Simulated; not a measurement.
# Se3TeRh2Ni, PBE +U with spin-orbit coupling: a self-consistent calculation at fixed positions

Program: an electronic-structure code (development build), plane waves with its own PAW datasets. The cell is a crystal's, with a point defect. It was generated, and needn't be a real material.

## Input

Lengths are in Å, energies in eV and positions fractional. Keys for the starting density, mixing and convergence are left out.

```yaml
crystal:
  lattice:
    - [0.040459, 3.676197, 0.011882]
    - [6.309476, -1.769811, -0.055174]
    - [3.110957, 0.015085, -5.647382]
  atoms:
    - { symbol: Se, position: [0.118498, 0.230545, 0.541705] }
    - { symbol: Te, position: [0.887548, 0.764644, 0.44383] }
    - { symbol: Se, position: [0.633882, 0.275102, 0.013828] }
    - { symbol: Se, position: [0.367013, 0.722551, 0.98455] }
    - { symbol: Rh, position: [0.729044, 0.467618, 0.292724], spin: 1, spin_axis: [0.4825, 0.00234, -0.87589] }
    - { symbol: Rh, position: [0.271281, 0.529139, 0.709942], spin: 1, spin_axis: [0.4825, 0.00234, -0.87589] }
    - { symbol: Ni, position: [0.999845, 0.002398, 0.983201], spin: 2, spin_axis: [0.4825, 0.00234, -0.87589] }
kpoints:
  mp_grid: { grid: [5, 3, 3], shift: [0.5, 0.5, 0.0] }
magnetization:
  noncollinear: true
  spin_orbit: true
scf:
  occupations: { method: fermi_dirac }
hamiltonian:
  pseudopotentials: { kind: paw_fr }
  xc: pbe
  hubbard:
    projectors: all-electron-ortho-atomic
    sites:
      - { species: Ni, l: d, u_eff: 2.53 }
      - { species: Rh, l: d, u_eff: 0.72 }
total_charge: -2
basis:
  ecutwfc: 420
```

## Result

- Free energy: -42011.3376 eV per cell, -6001.6197 eV per atom (its zero depends on the PAW datasets)
- Energy extrapolated to zero smearing: -42011.2788 eV per cell
- Valence electrons: 118
- k-points at the start of the run: 45
- Spin: spinor wavefunctions, with every site's spin moment under 0.01 μB

Electrons near each atom are the smooth valence density's integral over a sphere (radii in Å: Se 1.40, Te 1.40, Rh 1.40, Ni 1.38). The spheres may overlap, only waves up to 11 Å⁻¹ are summed, and the values aren't ionic charges.

| Atom | Electrons |
|---|---|
| Se 1 | 15.37 |
| Te 2 | 14.58 |
| Se 3 | 15.29 |
| Se 4 | 15.25 |
| Rh 5 | 16.71 |
| Rh 6 | 16.74 |
| Ni 7 | 17.85 |

Eigenvalues of the Hubbard occupation matrices (spin and orbital together):

- Rh 5 4d: 0.66 0.66 0.71 0.71 0.95 0.95 0.96 0.96 0.96 0.96
- Rh 6 4d: 0.69 0.69 0.72 0.72 0.95 0.95 0.96 0.96 0.96 0.96
- Ni 7 3d: 0.81 0.81 0.86 0.86 0.95 0.95 0.95 0.95 0.97 0.97

Long-wave Fourier components of the smooth valence density, as its integral over the cell times exp(-iG·r), in electrons:

| h k l | d, Å | Re | Im |
|---|---|---|---|
| 0 0 1 | 5.623 | 10.7 | 0.97 |
| 0 1 0 | 5.519 | -14.1 | -1.26 |
| 0 1 1 | 5.511 | 16.6 | 2.42 |
| 1 0 0 | 3.511 | 12.3 | -1.10 |
| 1 -1 0 | 3.464 | 14.9 | 0.71 |
| 0 1 -1 | 3.228 | 13.9 | 0.00 |
| 0 1 2 | 3.223 | 17.5 | 0.16 |
| 1 0 1 | 3.200 | 12.1 | 2.17 |
| 1 -1 -1 | 3.186 | 13.1 | -1.50 |
| 0 2 1 | 3.164 | 17.2 | 2.16 |
| 0 0 2 | 2.812 | 31.6 | 3.77 |
| 1 0 -1 | 2.796 | -38.2 | 0.42 |
| 1 1 1 | 2.778 | 26.6 | 2.99 |
| 0 2 0 | 2.760 | -6.28 | -1.27 |

This state isn't known to be the ground state.
